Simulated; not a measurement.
# Tb2P2, PBE: a self-consistent calculation at fixed positions

Program: an electronic-structure code (development build), plane waves with its own PAW datasets. The cell is a known structure type with other elements put in, at an estimated volume. It was generated, and needn't be a real material.

## Input

Lengths are in Å, energies in eV and positions fractional. Keys for the starting density, mixing and convergence are left out.

```yaml
crystal:
  lattice:
    - [5.76114311, 2.88057155, 2.88057155]
    - [2.88057155, 5.76114311, 2.88057155]
    - [2.88057155, 2.88057155, 5.76114311]
  atoms:
    - { symbol: Tb, position: [0.0, 0.0, 0.0], spin: 6.0 }
    - { symbol: Tb, position: [0.5, 0.5, 0.5], spin: -6.0 }
    - { symbol: P, position: [0.25, 0.25, 0.25] }
    - { symbol: P, position: [0.75, 0.75, 0.75] }
kpoints:
  mp_grid: { grid: [5, 5, 5], shift: [0.0, 0.0, 0.0] }
magnetization:
  spin_polarized: true
scf:
  occupations: { method: gaussian, width: 0.055 }
hamiltonian:
  pseudopotentials: { kind: paw }
  xc: pbe
basis:
  ecutwfc: 420
```

## Result

- Free energy: -21405.1306 eV per cell, -5351.2827 eV per atom (its zero depends on the PAW datasets)
- Energy extrapolated to zero smearing: -21405.1281 eV per cell
- Valence electrons: 48
- k-points at the start of the run: 19
- Spin: collinear
- Total spin moment of the cell: about 0.0 μB

Electrons near each atom are the smooth valence density's integral over a sphere (radii in Å: Tb 1.40, P 1.39). The spheres may overlap, only waves up to 11 Å⁻¹ are summed, and the values aren't ionic charges. The spin moments are the program's own, from other spheres that don't overlap.

| Atom | Electrons | Spin moment, μB |
|---|---|---|
| Tb 1 | 16.69 | 5.89 |
| Tb 2 | 16.69 | -5.89 |
| P 3 | 4.58 | 0.00 |
| P 4 | 4.58 | 0.00 |

Long-wave Fourier components of the smooth valence density, as its integral over the cell times exp(-iG·r), in electrons:

| h k l | d, Å | Re | Im |
|---|---|---|---|
| 0 1 1 | 3.326 | 20.2 | 0.00 |
| 1 0 1 | 3.326 | 20.2 | 0.00 |
| 1 1 0 | 3.326 | 20.2 | 0.00 |
| 2 2 2 | 3.326 | 20.2 | 0.00 |
| 1 2 1 | 2.881 | 25.6 | 0.00 |
| 2 1 1 | 2.881 | 25.6 | 0.00 |
| 1 1 2 | 2.881 | 25.6 | 0.00 |
| 0 1 -1 | 2.037 | 16.3 | 0.00 |
| 1 0 -1 | 2.037 | 16.3 | 0.00 |
| 1 -1 0 | 2.037 | 16.3 | 0.00 |
| 3 3 2 | 2.037 | 16.3 | 0.00 |
| 2 3 3 | 2.037 | 16.3 | 0.00 |
| 3 2 3 | 2.037 | 16.3 | 0.00 |
| 0 2 0 | 1.737 | 12.5 | 0.00 |

This state isn't known to be the ground state. An open f shell has many self-consistent states, and a run often ends in a higher one.
